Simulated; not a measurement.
# ScRhTe6, PBE: a self-consistent calculation at fixed positions

Program: an electronic-structure code (development build), plane waves with its own PAW datasets. The cell is a known structure type with other elements put in, at an estimated volume. It was generated, and needn't be a real material.

## Input

Lengths are in Å, energies in eV and positions fractional. Keys for the starting density, mixing and convergence are left out.

```yaml
crystal:
  lattice:
    - [3.448117, 5.972308, 0.0]
    - [-3.448117, 5.972308, 0.0]
    - [0.0, -3.981539, 6.208585]
  atoms:
    - { symbol: Sc, position: [0.5, 0.5, 0.5] }
    - { symbol: Rh, position: [0.0, 0.0, 0.0] }
    - { symbol: Te, position: [0.2352, 0.8902, 0.7615] }
    - { symbol: Te, position: [0.6361, 0.2352, 0.7615] }
    - { symbol: Te, position: [0.8902, 0.6361, 0.7615] }
    - { symbol: Te, position: [0.7648, 0.1098, 0.2385] }
    - { symbol: Te, position: [0.3639, 0.7648, 0.2385] }
    - { symbol: Te, position: [0.1098, 0.3639, 0.2385] }
kpoints:
  mp_grid: { grid: [3, 3, 3], shift: [0.0, 0.0, 0.5] }
magnetization:
  spin_polarized: false
scf:
  occupations: { method: fermi_dirac }
  lower_state_search: "off"
hamiltonian:
  pseudopotentials: { kind: paw }
  xc: pbe
basis:
  ecutwfc: 420
```

## Result

- Free energy: -50418.7254 eV per cell, -6302.3407 eV per atom (its zero depends on the PAW datasets)
- Energy extrapolated to zero smearing: -50418.5416 eV per cell
- Valence electrons: 124
- k-points at the start of the run: 6
- Spin: not polarised

Electrons near each atom are the smooth valence density's integral over a sphere (radii in Å: Sc 1.40, Rh 1.40, Te 1.40). The spheres may overlap, only waves up to 11 Å⁻¹ are summed, and the values aren't ionic charges.

| Atom | Electrons |
|---|---|
| Sc 1 | 9.70 |
| Rh 2 | 16.68 |
| Te 3 | 14.05 |
| Te 4 | 14.05 |
| Te 5 | 14.05 |
| Te 6 | 14.05 |
| Te 7 | 14.05 |
| Te 8 | 14.05 |

Long-wave Fourier components of the smooth valence density, as its integral over the cell times exp(-iG·r), in electrons:

| h k l | d, Å | Re | Im |
|---|---|---|---|
| 0 0 1 | 6.209 | 11.7 | 0.00 |
| 0 1 0 | 5.687 | 11.2 | 0.00 |
| 1 0 0 | 5.687 | 11.2 | 0.00 |
| 1 1 -1 | 5.687 | 11.2 | 0.00 |
| 0 1 -1 | 5.027 | 33.3 | 0.00 |
| 1 0 -1 | 5.027 | 33.3 | 0.00 |
| 1 1 0 | 5.027 | 33.3 | 0.00 |
| 1 1 -2 | 3.672 | 11.4 | 0.00 |
| 0 1 1 | 3.672 | 11.4 | 0.00 |
| 1 0 1 | 3.672 | 11.4 | 0.00 |
| 1 -1 0 | 3.448 | -10.3 | 0.00 |
| 1 2 -1 | 3.448 | -10.3 | 0.00 |
| 2 1 -1 | 3.448 | -10.3 | 0.00 |
| 0 1 -2 | 3.161 | 1.71 | 0.00 |

This state isn't known to be the ground state.
